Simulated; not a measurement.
# SnSrIn2Se4, PBE: a self-consistent calculation at fixed positions

Program: an electronic-structure code (development build), plane waves with its own PAW datasets. The cell is a known structure type with other elements put in, at an estimated volume. It was generated, and needn't be a real material.

## Input

Lengths are in Å, energies in eV and positions fractional. Keys for the starting density, mixing and convergence are left out.

```yaml
crystal:
  lattice:
    - [-3.64918, 3.64918, 4.339121]
    - [3.64918, -3.64918, 4.339121]
    - [3.64918, 3.64918, -4.339121]
  atoms:
    - { symbol: Sn, position: [0.0, 0.0, 0.0] }
    - { symbol: Sr, position: [0.5, 0.5, 0.0] }
    - { symbol: In, position: [0.25, 0.75, 0.5] }
    - { symbol: In, position: [0.75, 0.25, 0.5] }
    - { symbol: Se, position: [0.03526, 0.03526, 0.4132] }
    - { symbol: Se, position: [0.96474, 0.37794, 0.0] }
    - { symbol: Se, position: [0.62206, 0.62206, 0.5868] }
    - { symbol: Se, position: [0.37794, 0.96474, 0.0] }
kpoints:
  mp_grid: { grid: [3, 3, 4], shift: [0.0, 0.0, 0.0] }
magnetization:
  spin_polarized: false
scf:
  occupations: { method: fermi_dirac, width: 0.013 }
  lower_state_search: "off"
hamiltonian:
  pseudopotentials: { kind: paw }
  xc: pbe
basis:
  ecutwfc: 420
```

## Result

- Free energy: -42644.5488 eV per cell, -5330.5686 eV per atom (its zero depends on the PAW datasets)
- Energy extrapolated to zero smearing: -42644.5467 eV per cell
- Valence electrons: 114
- k-points at the start of the run: 14
- Spin: not polarised

Electrons near each atom are the smooth valence density's integral over a sphere (radii in Å: Sn 1.40, Sr 1.40, In 1.40, Se 1.40). The spheres may overlap, only waves up to 11 Å⁻¹ are summed, and the values aren't ionic charges.

| Atom | Electrons |
|---|---|
| Sn 1 | 12.32 |
| Sr 2 | 7.91 |
| In 3 | 11.47 |
| In 4 | 11.47 |
| Se 5 | 15.07 |
| Se 6 | 15.07 |
| Se 7 | 15.07 |
| Se 8 | 15.07 |

Long-wave Fourier components of the smooth valence density, as its integral over the cell times exp(-iG·r), in electrons:

| h k l | d, Å | Re | Im |
|---|---|---|---|
| 0 1 0 | 5.586 | 11.3 | 0.00 |
| 0 1 -1 | 5.586 | 11.4 | 0.00 |
| 1 0 0 | 5.586 | 11.3 | 0.00 |
| 1 0 -1 | 5.586 | 11.4 | 0.00 |
| 1 -1 0 | 5.161 | 1.41 | 0.00 |
| 0 0 1 | 5.161 | 1.41 | 0.00 |
| 1 1 -1 | 4.339 | -31.5 | 0.00 |
| 1 -1 1 | 3.649 | -9.27 | 0.00 |
| 1 -1 -1 | 3.649 | -9.27 | 0.00 |
| 0 2 -1 | 3.321 | 28.4 | 36.0 |
| 1 1 -2 | 3.321 | 28.4 | -36.0 |
| 2 0 -1 | 3.321 | 28.4 | 36.0 |
| 1 1 0 | 3.321 | 28.4 | -36.0 |
| 0 1 1 | 3.055 | -1.27 | -19.4 |

This state isn't known to be the ground state.
